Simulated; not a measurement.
# CsCaH3, Hartree-Fock: a self-consistent calculation at fixed positions

Program: an electronic-structure code (development build), plane waves with its own PAW datasets. The cell is a known structure type with other elements put in, at an estimated volume. It was generated, and needn't be a real material.

## Input

Lengths are in Å, energies in eV and positions fractional. Keys for the starting density, mixing and convergence are left out.

```yaml
crystal:
  lattice:
    - [4.507558, 0.0, 0.0]
    - [0.0, 4.507558, 0.0]
    - [0.0, 0.0, 4.507558]
  atoms:
    - { symbol: Cs, position: [0.0, 0.0, 0.0] }
    - { symbol: Ca, position: [0.5, 0.5, 0.5] }
    - { symbol: H, position: [0.0, 0.5, 0.5] }
    - { symbol: H, position: [0.5, 0.0, 0.5] }
    - { symbol: H, position: [0.5, 0.5, 0.0] }
kpoints:
  mp_grid: { grid: [2, 2, 2], shift: [0, 0, 0] }
magnetization:
  spin_polarized: false
scf:
  occupations: { method: cold, width: 0.0762 }
hamiltonian:
  pseudopotentials: { kind: paw }
  xc: hf
basis:
  ecutwfc: 420
```

## Result

The hybrid ran on the mesh above. Its free energy and density were then corrected to a 4×4×4 mesh, by adding the change that a PBE run showed between the two meshes.

- Free energy: -7453.8371 eV per cell, -1490.7674 eV per atom (its zero depends on the PAW datasets)
- Valence electrons: 22
- k-points at the start of the run: 4
- Spin: not polarised

Electrons near each atom are the smooth valence density's integral over a sphere (radii in Å: Cs 1.40, Ca 1.40, H 0.66). The spheres may overlap, only waves up to 11 Å⁻¹ are summed, and the values aren't ionic charges.

| Atom | Electrons |
|---|---|
| Cs 1 | 6.69 |
| Ca 2 | 8.36 |
| H 3 | 0.68 |
| H 4 | 0.68 |
| H 5 | 0.68 |

Long-wave Fourier components of the smooth valence density, as its integral over the cell times exp(-iG·r), in electrons:

| h k l | d, Å | Re | Im |
|---|---|---|---|
| 0 0 1 | 4.508 | -3.01 | 0.00 |
| 0 1 0 | 4.508 | -3.01 | 0.00 |
| 1 0 0 | 4.508 | -3.01 | 0.00 |
| 0 1 1 | 3.187 | 8.26 | 0.00 |
| 0 1 -1 | 3.187 | 8.26 | 0.00 |
| 1 0 1 | 3.187 | 8.26 | 0.00 |
| 1 0 -1 | 3.187 | 8.26 | 0.00 |
| 1 1 0 | 3.187 | 8.26 | 0.00 |
| 1 -1 0 | 3.187 | 8.26 | 0.00 |
| 1 1 1 | 2.602 | -0.53 | 0.00 |
| 1 1 -1 | 2.602 | -0.53 | 0.00 |
| 1 -1 1 | 2.602 | -0.53 | 0.00 |
| 1 -1 -1 | 2.602 | -0.53 | 0.00 |
| 0 0 2 | 2.254 | 7.41 | 0.00 |

This state isn't known to be the ground state.
